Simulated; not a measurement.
# Ce4Ir2, a composed functional: a self-consistent calculation at fixed positions

Program: an electronic-structure code (development build), plane waves with its own PAW datasets. The cell is a known structure type with other elements put in, then strained and with its atoms displaced. It was generated, and needn't be a real material.

## Input

Lengths are in Å, energies in eV and positions fractional. Keys for the starting density, mixing and convergence are left out.

```yaml
crystal:
  lattice:
    - [0.023662, 0.08803, 6.218563]
    - [3.96044, -3.763013, 3.069629]
    - [3.817693, 3.643928, -3.040476]
  atoms:
    - { symbol: Ce, position: [0.679863, 0.501837, 0.861749] }
    - { symbol: Ce, position: [0.161575, 0.196944, 0.502434] }
    - { symbol: Ce, position: [0.360667, 0.480282, 0.163541] }
    - { symbol: Ce, position: [0.835528, 0.851359, 0.510656] }
    - { symbol: Ir, position: [0.323571, 0.937681, 0.0597] }
    - { symbol: Ir, position: [0.764853, 0.999702, 0.981126] }
kpoints:
  mp_grid: { grid: [4, 4, 4], shift: [0.0, 0.5, 0.5] }
magnetization:
  spin_polarized: false
scf:
  occupations: { method: fermi_dirac }
  lower_state_search: standard
hamiltonian:
  pseudopotentials: { kind: paw }
  xc: { exchange: r2scan, correlation: pbesol }
basis:
  ecutwfc: 500
```

## Result

- Free energy: -50324.3656 eV per cell, -8387.3943 eV per atom (its zero depends on the PAW datasets)
- Energy extrapolated to zero smearing: -50323.9915 eV per cell
- Valence electrons: 82
- k-points at the start of the run: 32
- Spin: not polarised

Electrons near each atom are the smooth valence density's integral over a sphere (radii in Å: Ce 1.40, Ir 1.40). The spheres may overlap, only waves up to 11 Å⁻¹ are summed, and the values aren't ionic charges.

| Atom | Electrons |
|---|---|
| Ce 1 | 9.28 |
| Ce 2 | 9.25 |
| Ce 3 | 9.29 |
| Ce 4 | 9.30 |
| Ir 5 | 15.84 |
| Ir 6 | 15.79 |

Long-wave Fourier components of the smooth valence density, as its integral over the cell times exp(-iG·r), in electrons:

| h k l | d, Å | Re | Im |
|---|---|---|---|
| 0 1 0 | 5.481 | 18.5 | 3.38 |
| 0 0 1 | 5.312 | 20.4 | -3.66 |
| 1 1 0 | 4.875 | -0.21 | 0.64 |
| 1 0 0 | 4.853 | -5.15 | 2.61 |
| 1 0 -1 | 4.836 | -0.34 | -0.96 |
| 1 1 -1 | 4.717 | 8.61 | -0.61 |
| 0 1 1 | 3.888 | 10.2 | 3.13 |
| 0 1 -1 | 3.745 | 8.69 | 6.72 |
| 2 1 -1 | 3.108 | -1.30 | 2.73 |
| 1 -1 -1 | 3.055 | -14.4 | -0.62 |
| 1 2 0 | 3.039 | -8.58 | 3.13 |
| 1 -1 0 | 3.023 | 7.53 | 3.91 |
| 1 1 1 | 3.014 | 8.63 | -1.20 |
| 1 0 1 | 2.974 | -21.2 | 5.28 |

This state isn't known to be the ground state.
